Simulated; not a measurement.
# Zn3Ta, a composed functional: a self-consistent calculation at fixed positions

Program: an electronic-structure code (development build), plane waves with its own PAW datasets. The cell is a known structure type with other elements put in, then strained and with its atoms displaced. It was generated, and needn't be a real material.

## Input

Lengths are in Å, energies in eV and positions fractional. Keys for the starting density, mixing and convergence are left out.

```yaml
crystal:
  lattice:
    - [3.975605, -0.000859, 0.000434]
    - [-0.000859, 3.976049, -9.0e-05]
    - [0.000434, -9.0e-05, 3.975765]
  atoms:
    - { symbol: Zn, position: [0.914509, 0.525293, 0.561784] }
    - { symbol: Zn, position: [0.495025, 0.014903, 0.53397] }
    - { symbol: Zn, position: [0.540673, 0.443755, 0.038204] }
    - { symbol: Ta, position: [0.926714, 0.914865, 0.980165] }
kpoints:
  mp_grid: { grid: [5, 5, 5], shift: [0.5, 0.5, 0.5] }
magnetization:
  spin_polarized: false
scf:
  occupations: { method: fermi_dirac }
  lower_state_search: "off"
hamiltonian:
  pseudopotentials: { kind: paw }
  xc: { exchange: { rpbe: 0.26, b88: 0.74 }, correlation: pbesol }
basis:
  ecutwfc: 420
```

## Result

- Free energy: -19973.0647 eV per cell, -4993.2662 eV per atom (its zero depends on the PAW datasets)
- Energy extrapolated to zero smearing: -19973.0346 eV per cell
- Valence electrons: 49
- k-points at the start of the run: 63
- Spin: not polarised

Electrons near each atom are the smooth valence density's integral over a sphere (radii in Å: Zn 1.40, Ta 1.40). The spheres may overlap, only waves up to 11 Å⁻¹ are summed, and the values aren't ionic charges.

| Atom | Electrons |
|---|---|
| Zn 1 | 11.76 |
| Zn 2 | 11.52 |
| Zn 3 | 11.65 |
| Ta 4 | 11.32 |

Long-wave Fourier components of the smooth valence density, as its integral over the cell times exp(-iG·r), in electrons:

| h k l | d, Å | Re | Im |
|---|---|---|---|
| 0 1 0 | 3.976 | -1.53 | 1.74 |
| 0 0 1 | 3.976 | -0.40 | 4.51 |
| 1 0 0 | 3.976 | -2.97 | 10.9 |
| 1 -1 0 | 2.812 | -1.65 | -11.3 |
| 1 0 1 | 2.812 | -2.25 | 4.59 |
| 0 1 -1 | 2.812 | -1.38 | -1.28 |
| 0 1 1 | 2.811 | -4.23 | 1.01 |
| 1 0 -1 | 2.811 | 0.53 | -2.39 |
| 1 1 0 | 2.811 | -4.40 | 3.38 |
| 1 -1 1 | 2.296 | 22.9 | -3.57 |
| 1 -1 -1 | 2.296 | 20.9 | 5.17 |
| 1 1 1 | 2.295 | 22.7 | 0.90 |
| 1 1 -1 | 2.295 | 21.6 | 11.7 |
| 0 2 0 | 1.988 | 18.6 | 3.85 |

This state isn't known to be the ground state.
